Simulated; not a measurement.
# Ge4Ca2Be4, a composed functional: a self-consistent calculation at fixed positions

Program: an electronic-structure code (development build), plane waves with its own PAW datasets. The cell is strained, with displaced atoms. It was generated, and needn't be a real material.

## Input

Lengths are in Å, energies in eV and positions fractional. Keys for the starting density, mixing and convergence are left out.

```yaml
crystal:
  lattice:
    - [4.202474, 0.008118, -0.021761]
    - [0.008118, 3.993629, -0.011481]
    - [-0.0537, -0.02833, 9.915369]
  atoms:
    - { symbol: Ge, position: [0.270749, 0.25301, 0.36973] }
    - { symbol: Ge, position: [0.739494, 0.749566, 0.632871] }
    - { symbol: Ca, position: [0.299232, 0.216222, 0.770936] }
    - { symbol: Ca, position: [0.670022, 0.683993, 0.258034] }
    - { symbol: Be, position: [0.258202, 0.254616, 0.125165] }
    - { symbol: Be, position: [0.779981, 0.727012, 0.910056] }
    - { symbol: Ge, position: [0.734095, 0.31627, 0.969391] }
    - { symbol: Ge, position: [0.243041, 0.772756, 0.994505] }
    - { symbol: Be, position: [0.786182, 0.279137, 0.481268] }
    - { symbol: Be, position: [0.229312, 0.716147, 0.490623] }
kpoints:
  mp_grid: { grid: [4, 5, 2], shift: [0.0, 0.5, 0.0] }
magnetization:
  spin_polarized: false
scf:
  occupations: { method: fermi_dirac }
  lower_state_search: "off"
hamiltonian:
  pseudopotentials: { kind: paw }
  xc: { exchange: r2scan, correlation: pbe }
basis:
  ecutwfc: 500
```

## Result

- Free energy: -21225.6810 eV per cell, -2122.5681 eV per atom (its zero depends on the PAW datasets)
- Energy extrapolated to zero smearing: -21225.6471 eV per cell
- Valence electrons: 84
- k-points at the start of the run: 22
- Spin: not polarised

Electrons near each atom are the smooth valence density's integral over a sphere (radii in Å: Ge 1.40, Ca 1.40, Be 1.31). The spheres may overlap, only waves up to 11 Å⁻¹ are summed, and the values aren't ionic charges.

| Atom | Electrons |
|---|---|
| Ge 1 | 13.26 |
| Ge 2 | 12.96 |
| Ca 3 | 8.52 |
| Ca 4 | 8.55 |
| Be 5 | 1.87 |
| Be 6 | 2.81 |
| Ge 7 | 13.36 |
| Ge 8 | 13.23 |
| Be 9 | 1.78 |
| Be 10 | 1.82 |

Long-wave Fourier components of the smooth valence density, as its integral over the cell times exp(-iG·r), in electrons:

| h k l | d, Å | Re | Im |
|---|---|---|---|
| 0 0 1 | 9.915 | 8.35 | 2.50 |
| 0 0 2 | 4.957 | 8.98 | 8.49 |
| 1 0 0 | 4.202 | -8.00 | -0.52 |
| 0 1 0 | 3.994 | -5.10 | 0.45 |
| 1 0 -1 | 3.884 | 7.49 | -2.78 |
| 1 0 1 | 3.854 | -6.36 | 0.55 |
| 0 1 -1 | 3.712 | 1.31 | -3.25 |
| 0 1 1 | 3.697 | -5.43 | 3.49 |
| 0 0 3 | 3.305 | 31.5 | 6.51 |
| 1 0 -2 | 3.222 | -12.0 | 1.08 |
| 1 0 2 | 3.189 | 21.1 | -2.02 |
| 0 1 -2 | 3.119 | -23.8 | 3.23 |
| 0 1 2 | 3.101 | 20.8 | -0.05 |
| 1 1 0 | 2.901 | -9.07 | -6.94 |

This state isn't known to be the ground state.
